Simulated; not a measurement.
# Ge4Pt4Se4, PBE: a self-consistent calculation at fixed positions

Program: an electronic-structure code (development build), plane waves with its own PAW datasets. The cell is strained, with displaced atoms. It was generated, and needn't be a real material.

## Input

Lengths are in Å, energies in eV and positions fractional. Keys for the starting density, mixing and convergence are left out.

```yaml
crystal:
  lattice:
    - [6.118188, -0.048776, -0.000546]
    - [-0.049238, 6.088921, -0.005147]
    - [-0.000544, -0.005079, 6.027766]
  atoms:
    - { symbol: Ge, position: [0.380854, 0.136663, 0.614902] }
    - { symbol: Ge, position: [0.618972, 0.865336, 0.119718] }
    - { symbol: Ge, position: [0.116882, 0.133846, 0.118961] }
    - { symbol: Ge, position: [0.887475, 0.864241, 0.607034] }
    - { symbol: Pt, position: [0.006136, 0.738012, 0.003025] }
    - { symbol: Pt, position: [0.982179, 0.261696, 0.499425] }
    - { symbol: Pt, position: [0.498324, 0.752064, 0.490722] }
    - { symbol: Pt, position: [0.50566, 0.26164, 0.004017] }
    - { symbol: Se, position: [0.617124, 0.380074, 0.381781] }
    - { symbol: Se, position: [0.380477, 0.618831, 0.887181] }
    - { symbol: Se, position: [0.872882, 0.378856, 0.877811] }
    - { symbol: Se, position: [0.124743, 0.618172, 0.383052] }
kpoints:
  mp_grid: { grid: [3, 3, 3], shift: [0.5, 0.5, 0.5] }
magnetization:
  spin_polarized: false
scf:
  occupations: { method: methfessel_paxton, width: 0.1044 }
  lower_state_search: "off"
hamiltonian:
  pseudopotentials: { kind: paw }
  xc: pbe
basis:
  ecutwfc: 420
```

## Result

- Free energy: -89153.9028 eV per cell, -7429.4919 eV per atom (its zero depends on the PAW datasets)
- Energy extrapolated to zero smearing: -89153.9028 eV per cell
- Valence electrons: 192
- k-points at the start of the run: 14
- Spin: not polarised

Electrons near each atom are the smooth valence density's integral over a sphere (radii in Å: Ge 1.40, Pt 1.40, Se 1.40). The spheres may overlap, only waves up to 11 Å⁻¹ are summed, and the values aren't ionic charges.

| Atom | Electrons |
|---|---|
| Ge 1 | 12.90 |
| Ge 2 | 12.97 |
| Ge 3 | 12.89 |
| Ge 4 | 12.92 |
| Pt 5 | 17.19 |
| Pt 6 | 17.23 |
| Pt 7 | 17.21 |
| Pt 8 | 17.24 |
| Se 9 | 15.29 |
| Se 10 | 15.23 |
| Se 11 | 15.29 |
| Se 12 | 15.28 |

Long-wave Fourier components of the smooth valence density, as the integral over the cell of the density times exp(-iG·r), in electrons:

| h k l | d, Å | Re | Im |
|---|---|---|---|
| 1 0 0 | 6.118 | -0.58 | 1.28 |
| 0 1 0 | 6.088 | -12.0 | -0.23 |
| 0 0 1 | 6.028 | -0.82 | -2.67 |
| 1 -1 0 | 4.351 | -4.64 | -0.51 |
| 1 0 -1 | 4.294 | -0.43 | -2.16 |
| 1 0 1 | 4.293 | -1.09 | 0.12 |
| 0 1 -1 | 4.287 | -2.95 | 0.65 |
| 1 1 0 | 4.281 | 4.11 | 0.33 |
| 0 1 1 | 4.280 | -0.07 | -0.58 |
| 1 -1 1 | 3.529 | 2.18 | -15.4 |
| 1 -1 -1 | 3.526 | 0.35 | -13.7 |
| 1 1 -1 | 3.493 | 0.12 | 13.9 |
| 1 1 1 | 3.488 | 2.06 | 14.4 |
| 2 0 0 | 3.059 | 49.4 | 1.01 |

This state isn't known to be the ground state.
